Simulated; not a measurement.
# Li2La2Ti2O8, LDA: a self-consistent calculation at fixed positions

Program: an electronic-structure code (development build), plane waves with its own PAW datasets. The cell is a slab in vacuum. It was generated, and needn't be a real material.

## Input

Lengths are in Å, energies in eV and positions fractional. Keys for the starting density, mixing and convergence are left out.

```yaml
crystal:
  lattice:
    - [12.407388, 0.0, 0.0]
    - [-0.139116, -3.835231, 0.0]
    - [0.0, 0.0, 19.14978307]
  atoms:
    - { symbol: Li, position: [0.999874, 0.991684, 0.44407742] }
    - { symbol: Li, position: [0.994948, 0.456672, 0.5476581] }
    - { symbol: La, position: [0.384663, 0.505377, 0.45085324] }
    - { symbol: La, position: [0.618775, 0.995691, 0.54735527] }
    - { symbol: Ti, position: [0.784899, 0.482323, 0.44386926] }
    - { symbol: Ti, position: [0.201895, 0.986676, 0.55613074] }
    - { symbol: O, position: [0.753452, 0.996344, 0.44783968] }
    - { symbol: O, position: [0.751169, 0.501316, 0.54976854] }
    - { symbol: O, position: [0.241479, 0.490868, 0.54575045] }
    - { symbol: O, position: [0.2342, 0.985111, 0.448583] }
    - { symbol: O, position: [0.574854, 0.473194, 0.44821033] }
    - { symbol: O, position: [0.408946, 0.982388, 0.54920987] }
    - { symbol: O, position: [0.928596, 0.485796, 0.44894291] }
    - { symbol: O, position: [0.05987, 0.969334, 0.55115043] }
kpoints:
  mp_grid: { grid: [2, 5, 1], shift: [0.5, 0.5, 0.0] }
magnetization:
  spin_polarized: false
scf:
  occupations: { method: cold, width: 0.2116 }
  lower_state_search: "off"
hamiltonian:
  pseudopotentials: { kind: paw }
  xc: lda
efield:
  axis: 3
  dipole_correction: true
basis:
  ecutwfc: 420
```

## Result

- Free energy: -21910.7324 eV per cell, -1565.0523 eV per atom (its zero depends on the PAW datasets)
- Energy extrapolated to zero smearing: -21910.7324 eV per cell
- Valence electrons: 100
- k-points at the start of the run: 5
- Spin: not polarised

Electrons near each atom are the smooth valence density's integral over a sphere (radii in Å: Li 1.40, La 1.40, Ti 1.40, O 0.95). The spheres may overlap, only waves up to 11 Å⁻¹ are summed, and the values aren't ionic charges.

| Atom | Electrons |
|---|---|
| Li 1 | 2.70 |
| Li 2 | 2.85 |
| La 3 | 8.14 |
| La 4 | 8.12 |
| Ti 5 | 11.65 |
| Ti 6 | 11.59 |
| O 7 | 5.65 |
| O 8 | 5.54 |
| O 9 | 5.62 |
| O 10 | 5.49 |
| O 11 | 5.50 |
| O 12 | 5.47 |
| O 13 | 5.65 |
| O 14 | 5.67 |

Long-wave Fourier components of the smooth valence density, as the integral over the cell of the density times exp(-iG·r), in electrons:

| h k l | d, Å | Re | Im |
|---|---|---|---|
| 0 0 1 | 19.150 | -93.6 | -0.64 |
| 1 0 0 | 12.399 | -1.83 | 0.30 |
| 1 0 1 | 10.408 | 8.54 | 0.17 |
| 1 0 -1 | 10.408 | -5.12 | -0.65 |
| 0 0 2 | 9.575 | 75.9 | 1.05 |
| 1 0 2 | 7.578 | -14.0 | -0.67 |
| 1 0 -2 | 7.578 | 11.2 | 0.79 |
| 0 0 3 | 6.383 | -50.6 | -1.09 |
| 2 0 0 | 6.200 | -20.3 | -1.58 |
| 2 0 1 | 5.898 | 26.1 | 1.64 |
| 2 0 -1 | 5.898 | 11.8 | 1.31 |
| 1 0 3 | 5.675 | 17.7 | 1.11 |
| 1 0 -3 | 5.675 | -15.3 | -0.72 |
| 2 0 2 | 5.204 | -28.1 | -1.45 |

This state isn't known to be the ground state.
